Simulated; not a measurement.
# Na2O4Cr2, PBE +U: a self-consistent calculation at fixed positions

Program: an electronic-structure code (development build), plane waves with its own PAW datasets. The cell is a known structure type with other elements put in, at an estimated volume. It was generated, and needn't be a real material.

## Input

Lengths are in Å, energies in eV and positions fractional. Keys for the starting density, mixing and convergence are left out.

```yaml
crystal:
  lattice:
    - [1.52887438, 2.64809038, 0.0]
    - [-1.52887438, 0.88269977, 5.11006608]
    - [3.05774876, -1.76539061, 5.11006608]
  atoms:
    - { symbol: Na, position: [0.0, 0.0, 0.0] }
    - { symbol: Na, position: [0.5, 0.5, 0.5] }
    - { symbol: O, position: [0.0, 0.468, 0.234] }
    - { symbol: O, position: [0.5, 0.968, 0.734] }
    - { symbol: O, position: [0.0, 0.532, 0.766] }
    - { symbol: O, position: [0.5, 0.032, 0.266] }
    - { symbol: Cr, position: [0.0, 0.0, 0.5], spin: 3.0 }
    - { symbol: Cr, position: [0.5, 0.5, 0.0], spin: 3.0 }
kpoints:
  mp_grid: { grid: [6, 4, 4], shift: [0.0, 0.0, 0.0] }
magnetization:
  spin_polarized: true
scf:
  occupations: { method: cold, width: 0.0115 }
  lower_state_search: "off"
hamiltonian:
  pseudopotentials: { kind: paw }
  xc: pbe
  hubbard:
    projectors: all-electron-ortho-atomic
    sites: [{ species: Cr, l: d, u_eff: 3.71 }]
total_charge: 1
basis:
  ecutwfc: 420
```

## Result

- Free energy: -12007.8788 eV per cell, -1500.9848 eV per atom (its zero depends on the PAW datasets)
- Energy extrapolated to zero smearing: -12007.8788 eV per cell
- Valence electrons: 69
- k-points at the start of the run: 40
- Spin: collinear
- Total spin moment of the cell: about 5.0 μB

Electrons near each atom are the smooth valence density's integral over a sphere (radii in Å: Na 1.40, O 0.95, Cr 1.40). The spheres may overlap, only waves up to 11 Å⁻¹ are summed, and the values aren't ionic charges. The spin moments are the program's own, from other spheres that don't overlap.

| Atom | Electrons | Spin moment, μB |
|---|---|---|
| Na 1 | 8.53 | 0.00 |
| Na 2 | 8.53 | 0.00 |
| O 3 | 5.65 | -0.19 |
| O 4 | 5.65 | -0.19 |
| O 5 | 5.65 | -0.19 |
| O 6 | 5.65 | -0.19 |
| Cr 7 | 13.59 | 2.41 |
| Cr 8 | 13.59 | 2.41 |

Long-wave Fourier components of the smooth valence density, as its integral over the cell times exp(-iG·r), in electrons:

| h k l | d, Å | Re | Im |
|---|---|---|---|
| 0 1 1 | 5.110 | -14.2 | 0.00 |
| 1 0 1 | 2.609 | -2.51 | 0.00 |
| 1 0 -1 | 2.609 | -2.51 | 0.00 |
| 0 1 -1 | 2.609 | -2.51 | 0.00 |
| 0 2 2 | 2.555 | 15.8 | 0.00 |
| 1 -1 0 | 2.503 | 13.2 | 0.00 |
| 1 1 0 | 2.503 | 13.2 | 0.00 |
| 0 0 2 | 2.503 | 13.2 | 0.00 |
| 1 1 2 | 2.179 | 38.1 | 0.00 |
| 1 -1 -2 | 2.179 | 38.1 | 0.00 |
| 0 2 0 | 2.179 | 38.1 | 0.00 |
| 1 -2 -1 | 2.004 | 3.23 | 0.00 |
| 1 2 1 | 2.004 | 3.23 | 0.00 |
| 0 1 3 | 2.004 | 3.23 | 0.00 |

This state isn't known to be the ground state.
